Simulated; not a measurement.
# LiZnO, ωPBEh: a self-consistent calculation at fixed positions

Program: an electronic-structure code (development build), plane waves with its own PAW datasets. The cell is a known structure type with other elements put in, then strained and with its atoms displaced. It was generated, and needn't be a real material.

## Input

Lengths are in Å, energies in eV and positions fractional. Keys for the starting density, mixing and convergence are left out.

```yaml
crystal:
  lattice:
    - [-0.017482, 2.652035, 2.577723]
    - [2.597372, -0.029067, 2.589308]
    - [2.59032, 2.656568, -0.022015]
  atoms:
    - { symbol: Li, position: [0.682414, 0.746183, 0.76199] }
    - { symbol: Zn, position: [0.288163, 0.218168, 0.270942] }
    - { symbol: O, position: [0.018231, 0.029834, 0.978431] }
kpoints:
  mp_grid: { grid: [4, 4, 4], shift: [0, 0, 0] }
magnetization:
  spin_polarized: false
scf:
  occupations: { method: fermi_dirac, width: 0.0578 }
hamiltonian:
  pseudopotentials: { kind: paw }
  xc: wpbeh
basis:
  ecutwfc: 420
```

## Result

The hybrid ran on the mesh above. Its free energy and density were then corrected to a 6×6×6 mesh, by adding the change that a PBE run showed between the two meshes.

- Free energy: -4091.0647 eV per cell, -1363.6882 eV per atom (its zero depends on the PAW datasets)
- Valence electrons: 21
- k-points at the start of the run: 36
- Spin: not polarised

Electrons near each atom are the smooth valence density's integral over a sphere (radii in Å: Li 1.40, Zn 1.40, O 0.95). The spheres may overlap, only waves up to 11 Å⁻¹ are summed, and the values aren't ionic charges.

| Atom | Electrons |
|---|---|
| Li 1 | 3.08 |
| Zn 2 | 11.20 |
| O 3 | 5.59 |

Long-wave Fourier components of the smooth valence density, as its integral over the cell times exp(-iG·r), in electrons:

| h k l | d, Å | Re | Im |
|---|---|---|---|
| 0 1 0 | 3.045 | 6.10 | -7.31 |
| 0 0 1 | 3.034 | 3.53 | -5.93 |
| 1 0 0 | 3.027 | 1.71 | -7.06 |
| 1 1 1 | 3.001 | 6.55 | 5.83 |
| 1 0 1 | 2.669 | -4.84 | 2.35 |
| 0 1 1 | 2.603 | -5.43 | -0.65 |
| 1 1 0 | 2.594 | -5.45 | -1.63 |
| 0 1 -1 | 1.872 | 9.75 | 1.30 |
| 1 -1 0 | 1.872 | 9.50 | -1.87 |
| 1 1 2 | 1.855 | 9.82 | -1.47 |
| 2 1 1 | 1.848 | 9.06 | -2.13 |
| 1 0 -1 | 1.841 | 9.76 | -0.62 |
| 1 2 1 | 1.834 | 9.75 | -0.16 |
| 1 -1 1 | 1.611 | -1.33 | -2.83 |

This state isn't known to be the ground state.
